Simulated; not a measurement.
# DyMg, a composed functional: a self-consistent calculation at fixed positions

Program: an electronic-structure code (development build), plane waves with its own PAW datasets. The cell is a known structure type with other elements put in, at an estimated volume. It was generated, and needn't be a real material.

## Input

Lengths are in Å, energies in eV and positions fractional. Keys for the starting density, mixing and convergence are left out.

```yaml
crystal:
  lattice:
    - [3.77073192, 0.0, 0.0]
    - [0.0, 3.77073192, 0.0]
    - [0.0, 0.0, 3.77073192]
  atoms:
    - { symbol: Dy, position: [0.5, 0.5, 0.5], spin: 5.0 }
    - { symbol: Mg, position: [0.0, 0.0, 0.0], spin: 0.0 }
kpoints:
  mp_grid: { grid: [5, 5, 5], shift: [0, 0, 0] }
magnetization:
  spin_polarized: true
scf:
  occupations: { method: methfessel_paxton, width: 0.0344 }
hamiltonian:
  pseudopotentials: { kind: paw }
  xc:
    exchange: pbe
    correlation: pbe
    exx: [{ coeff: 0.27, omega: 1.128 }, { coeff: 0.124 }]
basis:
  ecutwfc: 420
```

## Result

- Free energy: -12529.6199 eV per cell, -6264.8099 eV per atom (its zero depends on the PAW datasets)
- Energy extrapolated to zero smearing: -12529.6199 eV per cell
- Valence electrons: 30
- k-points at the start of the run: 10
- Spin: collinear
- Total spin moment of the cell: about 5.8 μB

Electrons near each atom are the smooth valence density's integral over a sphere (radii in Å: Dy 1.40, Mg 1.40). The spheres may overlap, only waves up to 11 Å⁻¹ are summed, and the values aren't ionic charges. The spin moments are the program's own, from other spheres that don't overlap.

| Atom | Electrons | Spin moment, μB |
|---|---|---|
| Dy 1 | 17.66 | 5.35 |
| Mg 2 | 8.98 | 0.07 |

Long-wave Fourier components of the smooth valence density, as its integral over the cell times exp(-iG·r), in electrons:

| h k l | d, Å | Re | Im |
|---|---|---|---|
| 0 0 1 | 3.771 | -6.52 | 0.00 |
| 0 1 0 | 3.771 | -6.51 | 0.00 |
| 1 0 0 | 3.771 | -6.52 | 0.00 |
| 0 1 1 | 2.666 | 18.0 | 0.00 |
| 0 1 -1 | 2.666 | 18.0 | 0.00 |
| 1 0 1 | 2.666 | 18.0 | 0.00 |
| 1 0 -1 | 2.666 | 18.0 | 0.00 |
| 1 1 0 | 2.666 | 18.0 | 0.00 |
| 1 -1 0 | 2.666 | 18.0 | 0.00 |
| 1 1 1 | 2.177 | -3.44 | 0.00 |
| 1 1 -1 | 2.177 | -3.48 | 0.00 |
| 1 -1 1 | 2.177 | -3.44 | 0.00 |
| 1 -1 -1 | 2.177 | -3.44 | 0.00 |
| 0 0 2 | 1.885 | 13.5 | 0.00 |

This state isn't known to be the ground state. An open f shell has many self-consistent states, and a run often ends in a higher one.
